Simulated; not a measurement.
# Ho2Si4Co2, r2SCAN: a self-consistent calculation at fixed positions

Program: an electronic-structure code (development build), plane waves with its own PAW datasets. The cell is strained, with displaced atoms. It was generated, and needn't be a real material.

## Input

Lengths are in Å, energies in eV and positions fractional. Keys for the starting density, mixing and convergence are left out.

```yaml
crystal:
  lattice:
    - [3.997472, 0.000635, 0.020294]
    - [1.997439, -8.118888, 0.006511]
    - [-0.020098, -0.001764, -3.951599]
  atoms:
    - { symbol: Ho, position: [0.07946, 0.792337, 0.711108], spin: 4.0 }
    - { symbol: Ho, position: [0.937773, 0.215784, 0.223088], spin: -4.0 }
    - { symbol: Si, position: [0.268091, 0.482825, 0.223134], spin: 0.0 }
    - { symbol: Si, position: [0.758402, 0.506474, 0.747285], spin: 0.0 }
    - { symbol: Si, position: [0.443615, 0.079275, 0.76884], spin: 0.0 }
    - { symbol: Si, position: [0.559541, 0.913637, 0.25729], spin: 0.0 }
    - { symbol: Co, position: [0.681659, 0.657168, 0.253894], spin: 3.0 }
    - { symbol: Co, position: [0.324157, 0.340466, 0.779233], spin: -3.0 }
kpoints:
  mp_grid: { grid: [5, 3, 5], shift: [0.5, 0.5, 0.0] }
magnetization:
  spin_polarized: true
scf:
  occupations: { method: fermi_dirac }
hamiltonian:
  pseudopotentials: { kind: paw }
  xc: r2scan
basis:
  ecutwfc: 500
```

## Result

- Free energy: -35488.2350 eV per cell, -4436.0294 eV per atom (its zero depends on the PAW datasets)
- Energy extrapolated to zero smearing: -35488.1572 eV per cell
- Valence electrons: 92
- k-points at the start of the run: 38
- Spin: collinear
- Total spin moment of the cell: about 0.0 μB

Electrons near each atom are the smooth valence density's integral over a sphere (radii in Å: Ho 1.40, Si 1.40, Co 1.39). The spheres may overlap, only waves up to 11 Å⁻¹ are summed, and the values aren't ionic charges. The spin moments are the program's own, from other spheres that don't overlap.

| Atom | Electrons | Spin moment, μB |
|---|---|---|
| Ho 1 | 18.87 | 3.95 |
| Ho 2 | 18.90 | -3.95 |
| Si 3 | 3.77 | 0.00 |
| Si 4 | 3.64 | 0.00 |
| Si 5 | 3.82 | 0.00 |
| Si 6 | 3.88 | 0.00 |
| Co 7 | 17.34 | 0.06 |
| Co 8 | 17.46 | -0.06 |

Long-wave Fourier components of the smooth valence density, as its integral over the cell times exp(-iG·r), in electrons:

| h k l | d, Å | Re | Im |
|---|---|---|---|
| 0 1 0 | 8.119 | -9.31 | -0.47 |
| 0 2 0 | 4.060 | -34.2 | 1.65 |
| 0 0 1 | 3.951 | 1.56 | -0.47 |
| 1 0 0 | 3.882 | 12.3 | -1.26 |
| 1 1 0 | 3.881 | 0.99 | -1.47 |
| 0 1 1 | 3.554 | -5.79 | -7.60 |
| 0 1 -1 | 3.552 | 2.33 | -9.54 |
| 1 -1 0 | 3.216 | 19.0 | -0.47 |
| 1 2 0 | 3.215 | 7.74 | 1.61 |
| 0 2 1 | 2.833 | -31.9 | 0.42 |
| 0 2 -1 | 2.830 | 32.0 | -0.86 |
| 1 0 -1 | 2.783 | -33.0 | 0.66 |
| 1 1 -1 | 2.782 | 36.3 | -3.23 |
| 1 1 1 | 2.756 | -40.0 | 0.05 |

This state isn't known to be the ground state. An open f shell has many self-consistent states, and a run often ends in a higher one.
